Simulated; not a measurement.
# PdTe2, HSE06: a self-consistent calculation at fixed positions

Program: an electronic-structure code (development build), plane waves with its own PAW datasets. The cell matches entry 2004955 of the Crystallography Open Database, at 1.022 times its volume per atom.

## Input

Lengths are in Å, energies in eV and positions fractional. Keys for the starting density, mixing and convergence are left out.

```yaml
crystal:
  lattice:
    - [4.05276866, 0.0, 0.0]
    - [-2.02638433, 3.50980442, 0.0]
    - [0.0, 0.0, 5.14955421]
  atoms:
    - { symbol: Pd, position: [0.0, 0.0, 0.0], spin: 1.0 }
    - { symbol: Te, position: [0.3333, 0.6667, 0.26628] }
    - { symbol: Te, position: [0.6667, 0.3333, 0.73372] }
kpoints:
  mp_grid: { grid: [3, 3, 2], shift: [0, 0, 0] }
magnetization:
  spin_polarized: true
scf:
  occupations: { method: fermi_dirac }
hamiltonian:
  pseudopotentials: { kind: paw }
  xc: hse06
basis:
  ecutwfc: 420
```

## Result

The hybrid ran on the mesh above. Its free energy and density were then corrected to a 5×5×4 mesh, by adding the change that a PBE run showed between the two meshes.

- Free energy: -20945.1017 eV per cell, -6981.7006 eV per atom (its zero depends on the PAW datasets)
- Valence electrons: 50
- k-points at the start of the run: 8
- Spin: collinear, with every site's spin moment under 0.01 μB

Electrons near each atom are the smooth valence density's integral over a sphere (radii in Å: Pd 1.40, Te 1.40). The spheres may overlap, only waves up to 11 Å⁻¹ are summed, and the values aren't ionic charges.

| Atom | Electrons |
|---|---|
| Pd 1 | 17.44 |
| Te 2 | 14.03 |
| Te 3 | 14.03 |

Long-wave Fourier components of the smooth valence density, as its integral over the cell times exp(-iG·r), in electrons:

| h k l | d, Å | Re | Im |
|---|---|---|---|
| 0 0 1 | 5.150 | 12.7 | 0.00 |
| 1 0 0 | 3.510 | 2.45 | 0.00 |
| 0 1 0 | 3.510 | 2.45 | 0.00 |
| 1 -1 0 | 3.510 | 2.44 | 0.00 |
| 0 1 1 | 2.900 | 27.8 | 0.00 |
| 0 1 -1 | 2.900 | -3.36 | 0.00 |
| 1 0 1 | 2.900 | -3.36 | 0.00 |
| 1 0 -1 | 2.900 | 27.8 | 0.00 |
| 1 -1 1 | 2.900 | 27.8 | 0.00 |
| 1 -1 -1 | 2.900 | -3.35 | 0.00 |
| 0 0 2 | 2.575 | -5.67 | 0.00 |
| 1 0 2 | 2.076 | 16.2 | 0.00 |
| 1 0 -2 | 2.076 | 11.7 | 0.00 |
| 0 1 2 | 2.076 | 11.7 | 0.00 |

This state isn't known to be the ground state.
